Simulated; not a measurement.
# CrSrO2, r2SCANh: a self-consistent calculation at fixed positions

Program: an electronic-structure code (development build), plane waves with its own PAW datasets. The cell is a known structure type with other elements put in, at an estimated volume. It was generated, and needn't be a real material.

## Input

Lengths are in Å, energies in eV and positions fractional. Keys for the starting density, mixing and convergence are left out.

```yaml
crystal:
  lattice:
    - [3.477815, 0.0, 0.0]
    - [-1.738907, 3.01188, 0.0]
    - [-1.738907, 1.00396, 5.48927]
  atoms:
    - { symbol: Cr, position: [0.0, 0.0, 0.0], spin: 3.0 }
    - { symbol: Sr, position: [0.5, 0.5, 0.5] }
    - { symbol: O, position: [0.25, 0.75, 0.75] }
    - { symbol: O, position: [0.75, 0.25, 0.25] }
kpoints:
  mp_grid: { grid: [6, 6, 4], shift: [0, 0, 0] }
magnetization:
  spin_polarized: true
scf:
  occupations: { method: fermi_dirac }
hamiltonian:
  pseudopotentials: { kind: paw }
  xc: r2scanh
basis:
  ecutwfc: 500
```

## Result

- Free energy: -8076.9028 eV per cell, -2019.2257 eV per atom (its zero depends on the PAW datasets)
- Energy extrapolated to zero smearing: -8076.9027 eV per cell
- Valence electrons: 36
- k-points at the start of the run: 47
- Spin: collinear
- Total spin moment of the cell: about 4.0 μB

Electrons near each atom are the smooth valence density's integral over a sphere (radii in Å: Cr 1.40, Sr 1.40, O 0.95). The spheres may overlap, only waves up to 11 Å⁻¹ are summed, and the values aren't ionic charges. The spin moments are the program's own, from other spheres that don't overlap.

| Atom | Electrons | Spin moment, μB |
|---|---|---|
| Cr 1 | 12.67 | 3.52 |
| Sr 2 | 8.27 | 0.00 |
| O 3 | 5.66 | 0.01 |
| O 4 | 5.66 | 0.01 |

Long-wave Fourier components of the smooth valence density, as its integral over the cell times exp(-iG·r), in electrons:

| h k l | d, Å | Re | Im |
|---|---|---|---|
| 0 0 1 | 5.489 | 4.46 | 0.00 |
| 0 1 0 | 2.963 | 4.62 | 0.00 |
| 1 -1 -1 | 2.963 | 4.68 | 0.00 |
| 1 0 0 | 2.963 | 4.62 | 0.00 |
| 0 1 1 | 2.829 | 4.58 | 0.00 |
| 1 -1 0 | 2.829 | 4.57 | 0.00 |
| 1 0 -1 | 2.829 | 4.58 | 0.00 |
| 0 0 2 | 2.745 | 4.43 | 0.00 |
| 0 1 -1 | 2.431 | 19.2 | 0.00 |
| 1 -1 -2 | 2.431 | 19.4 | 0.00 |
| 1 0 1 | 2.431 | 19.2 | 0.00 |
| 1 -1 1 | 2.223 | 4.51 | 0.00 |
| 0 1 2 | 2.223 | 4.61 | 0.00 |
| 1 0 -2 | 2.223 | 4.61 | 0.00 |

This state isn't known to be the ground state. A hybrid can settle in a wrong state on a partly filled d or f shell, so these values are doubtful.
